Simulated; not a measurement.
# KCdF6Cs2, PBE: a self-consistent calculation at fixed positions

Program: an electronic-structure code (development build), plane waves with its own PAW datasets. The cell is a known structure type with other elements put in, at an estimated volume. It was generated, and needn't be a real material.

## Input

Lengths are in Å, energies in eV and positions fractional. Keys for the starting density, mixing and convergence are left out.

```yaml
crystal:
  lattice:
    - [0.0, 4.623194, 4.623194]
    - [4.623194, 0.0, 4.623194]
    - [4.623194, 4.623194, 0.0]
  atoms:
    - { symbol: K, position: [0.5, 0.5, 0.5] }
    - { symbol: Cd, position: [0.0, 0.0, 0.0] }
    - { symbol: F, position: [0.785, 0.215, 0.215] }
    - { symbol: F, position: [0.215, 0.785, 0.215] }
    - { symbol: F, position: [0.215, 0.785, 0.785] }
    - { symbol: F, position: [0.785, 0.215, 0.785] }
    - { symbol: F, position: [0.215, 0.215, 0.785] }
    - { symbol: F, position: [0.785, 0.785, 0.215] }
    - { symbol: Cs, position: [0.25, 0.25, 0.25] }
    - { symbol: Cs, position: [0.75, 0.75, 0.75] }
kpoints:
  mp_grid: { grid: [4, 4, 4], shift: [0.0, 0.0, 0.0] }
magnetization:
  spin_polarized: false
scf:
  occupations: { method: fermi_dirac, width: 0.0132 }
  lower_state_search: "off"
hamiltonian:
  pseudopotentials: { kind: paw }
  xc: pbe
basis:
  ecutwfc: 420
```

## Result

- Free energy: -25989.4886 eV per cell, -2598.9489 eV per atom (its zero depends on the PAW datasets)
- Energy extrapolated to zero smearing: -25989.4820 eV per cell
- Valence electrons: 89
- k-points at the start of the run: 8
- Spin: not polarised

Electrons near each atom are the smooth valence density's integral over a sphere (radii in Å: K 1.40, Cd 1.40, F 0.96, Cs 1.40). The spheres may overlap, only waves up to 11 Å⁻¹ are summed, and the values aren't ionic charges.

| Atom | Electrons |
|---|---|
| K 1 | 7.86 |
| Cd 2 | 19.57 |
| F 3 | 6.70 |
| F 4 | 6.70 |
| F 5 | 6.70 |
| F 6 | 6.70 |
| F 7 | 6.70 |
| F 8 | 6.70 |
| Cs 9 | 6.69 |
| Cs 10 | 6.69 |

Long-wave Fourier components of the smooth valence density, as its integral over the cell times exp(-iG·r), in electrons:

| h k l | d, Å | Re | Im |
|---|---|---|---|
| 0 0 1 | 5.338 | 18.6 | 0.00 |
| 0 1 0 | 5.338 | 18.6 | 0.00 |
| 1 0 0 | 5.338 | 18.6 | 0.00 |
| 1 1 1 | 5.338 | 18.6 | 0.00 |
| 0 1 1 | 4.623 | 26.4 | 0.00 |
| 1 0 1 | 4.623 | 26.4 | 0.00 |
| 1 1 0 | 4.623 | 26.4 | 0.00 |
| 1 2 1 | 3.269 | 17.2 | 0.00 |
| 2 1 1 | 3.269 | 17.2 | 0.00 |
| 0 1 -1 | 3.269 | 17.2 | 0.00 |
| 1 0 -1 | 3.269 | 17.2 | 0.00 |
| 1 1 2 | 3.269 | 17.2 | 0.00 |
| 1 -1 0 | 3.269 | 17.2 | 0.00 |
| 0 1 2 | 2.788 | 6.11 | 0.00 |

This state isn't known to be the ground state.
